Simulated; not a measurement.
# I2Cu2, PBE with spin-orbit coupling: a self-consistent calculation at fixed positions

Program: an electronic-structure code (development build), plane waves with its own PAW datasets. The cell is strained, with displaced atoms. It was generated, and needn't be a real material.

## Input

Lengths are in Å, energies in eV and positions fractional. Keys for the starting density, mixing and convergence are left out.

```yaml
crystal:
  lattice:
    - [-3.061339, -0.010296, 3.0867]
    - [3.088053, -0.138053, 3.113413]
    - [-0.127757, 6.336322, -0.148349]
  atoms:
    - { symbol: I, position: [0.941422, 0.530858, 0.255292] }
    - { symbol: I, position: [0.525061, 0.994603, 0.731229] }
    - { symbol: Cu, position: [0.933952, 0.012065, 0.977837], spin: 1, spin_axis: [-0.02015, 0.99952, -0.0234] }
    - { symbol: Cu, position: [0.465892, 0.522243, 0.50784], spin: 1, spin_axis: [-0.02015, 0.99952, -0.0234] }
kpoints:
  mp_grid: { grid: [4, 4, 3], shift: [0.0, 0.0, 0.5] }
magnetization:
  noncollinear: true
  spin_orbit: true
scf:
  occupations: { method: fermi_dirac, width: 0.0242 }
hamiltonian:
  pseudopotentials: { kind: paw_fr }
  xc: pbe
basis:
  ecutwfc: 420
```

## Result

- Free energy: -28283.0588 eV per cell, -7070.7647 eV per atom (its zero depends on the PAW datasets)
- Energy extrapolated to zero smearing: -28283.0588 eV per cell
- Valence electrons: 72
- k-points at the start of the run: 48
- Spin: spinor wavefunctions, with every site's spin moment under 0.01 μB

Electrons near each atom are the smooth valence density's integral over a sphere (radii in Å: I 1.40, Cu 1.40). The spheres may overlap, only waves up to 11 Å⁻¹ are summed, and the values aren't ionic charges.

| Atom | Electrons |
|---|---|
| I 1 | 15.09 |
| I 2 | 15.21 |
| Cu 3 | 18.38 |
| Cu 4 | 18.42 |

Long-wave Fourier components of the smooth valence density, as its integral over the cell times exp(-iG·r), in electrons:

| h k l | d, Å | Re | Im |
|---|---|---|---|
| 0 0 1 | 6.327 | -2.39 | 3.23 |
| 0 1 0 | 4.379 | 0.33 | 4.01 |
| 1 0 0 | 4.347 | -1.73 | 9.87 |
| 0 1 -1 | 3.710 | 28.3 | -28.3 |
| 1 0 -1 | 3.590 | 28.8 | 30.1 |
| 1 0 1 | 3.576 | 32.0 | -11.6 |
| 0 1 1 | 3.500 | 31.5 | 20.4 |
| 0 0 2 | 3.163 | 8.36 | 0.89 |
| 1 1 0 | 3.097 | 8.16 | 5.50 |
| 1 -1 0 | 3.073 | 7.96 | 8.58 |
| 1 1 -1 | 2.835 | 4.07 | 1.04 |
| 1 -1 1 | 2.809 | -7.58 | 2.85 |
| 1 1 1 | 2.732 | -2.95 | 6.05 |
| 1 -1 -1 | 2.721 | 8.25 | 0.48 |

This state isn't known to be the ground state.
